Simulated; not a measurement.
# O8C4H4, r2SCAN: a self-consistent calculation at fixed positions

Program: an electronic-structure code (development build), plane waves with its own PAW datasets. The cell is strained, with displaced atoms. It was generated, and needn't be a real material.

## Input

Lengths are in Å, energies in eV and positions fractional. Keys for the starting density, mixing and convergence are left out.

```yaml
crystal:
  lattice:
    - [5.475176, -0.090641, 0.008839]
    - [-0.101173, 5.796111, 0.079993]
    - [-2.442635, 0.105819, 4.844279]
  atoms:
    - { symbol: O, position: [0.314461, 0.607611, 0.177515] }
    - { symbol: O, position: [0.683759, 0.107362, 0.329057] }
    - { symbol: O, position: [0.672591, 0.396597, 0.81346] }
    - { symbol: O, position: [0.316207, 0.900716, 0.669549] }
    - { symbol: O, position: [0.156259, 0.382279, 0.793587] }
    - { symbol: O, position: [0.825406, 0.891157, 0.705931] }
    - { symbol: O, position: [0.822398, 0.601471, 0.194096] }
    - { symbol: O, position: [0.175772, 0.106223, 0.300279] }
    - { symbol: C, position: [0.353891, 0.504897, 0.985238] }
    - { symbol: C, position: [0.658058, 0.008802, 0.505383] }
    - { symbol: C, position: [0.640917, 0.494775, 0.994403] }
    - { symbol: C, position: [0.360578, 0.995937, 0.507219] }
    - { symbol: H, position: [0.005892, 0.406044, 0.798378] }
    - { symbol: H, position: [0.997869, 0.89668, 0.695225] }
    - { symbol: H, position: [0.987061, 0.609516, 0.188828] }
    - { symbol: H, position: [0.004197, 0.10298, 0.310986] }
kpoints:
  mp_grid: { grid: [4, 3, 4], shift: [0.0, 0.5, 0.5] }
magnetization:
  spin_polarized: false
scf:
  occupations: { method: fermi_dirac, width: 0.024 }
  lower_state_search: "off"
hamiltonian:
  pseudopotentials: { kind: paw }
  xc: r2scan
basis:
  ecutwfc: 500
```

## Result

- Free energy: -5613.1321 eV per cell, -350.8208 eV per atom (its zero depends on the PAW datasets)
- Energy extrapolated to zero smearing: -5613.1321 eV per cell
- Valence electrons: 68
- k-points at the start of the run: 24
- Spin: not polarised

Electrons near each atom are the smooth valence density's integral over a sphere (radii in Å: O 0.95, C 1.06, H 0.66). The spheres may overlap, only waves up to 11 Å⁻¹ are summed, and the values aren't ionic charges.

| Atom | Electrons |
|---|---|
| O 1 | 5.82 |
| O 2 | 6.13 |
| O 3 | 5.98 |
| O 4 | 6.18 |
| O 5 | 6.17 |
| O 6 | 6.17 |
| O 7 | 6.21 |
| O 8 | 6.14 |
| C 9 | 5.04 |
| C 10 | 6.00 |
| C 11 | 5.66 |
| C 12 | 5.99 |
| H 13 | 1.41 |
| H 14 | 1.03 |
| H 15 | 1.19 |
| H 16 | 1.05 |

Long-wave Fourier components of the smooth valence density, as its integral over the cell times exp(-iG·r), in electrons:

| h k l | d, Å | Re | Im |
|---|---|---|---|
| 0 1 0 | 5.792 | 0.21 | -0.55 |
| 1 0 0 | 4.892 | -3.39 | 0.28 |
| 0 0 1 | 4.847 | -0.59 | 0.90 |
| 1 0 -1 | 4.635 | 0.58 | 0.13 |
| 1 -1 0 | 3.771 | -0.17 | -0.30 |
| 0 1 1 | 3.768 | -22.1 | 0.61 |
| 1 1 0 | 3.704 | 0.18 | -0.70 |
| 1 -1 -1 | 3.698 | 6.93 | -0.58 |
| 0 1 -1 | 3.668 | -22.4 | 0.64 |
| 1 1 -1 | 3.545 | 5.80 | 0.35 |
| 0 2 0 | 2.896 | 16.6 | -0.07 |
| 1 0 1 | 2.861 | -0.01 | 0.13 |
| 2 0 -1 | 2.731 | 0.13 | -1.23 |
| 1 0 -2 | 2.707 | -4.45 | -0.13 |

This state isn't known to be the ground state.
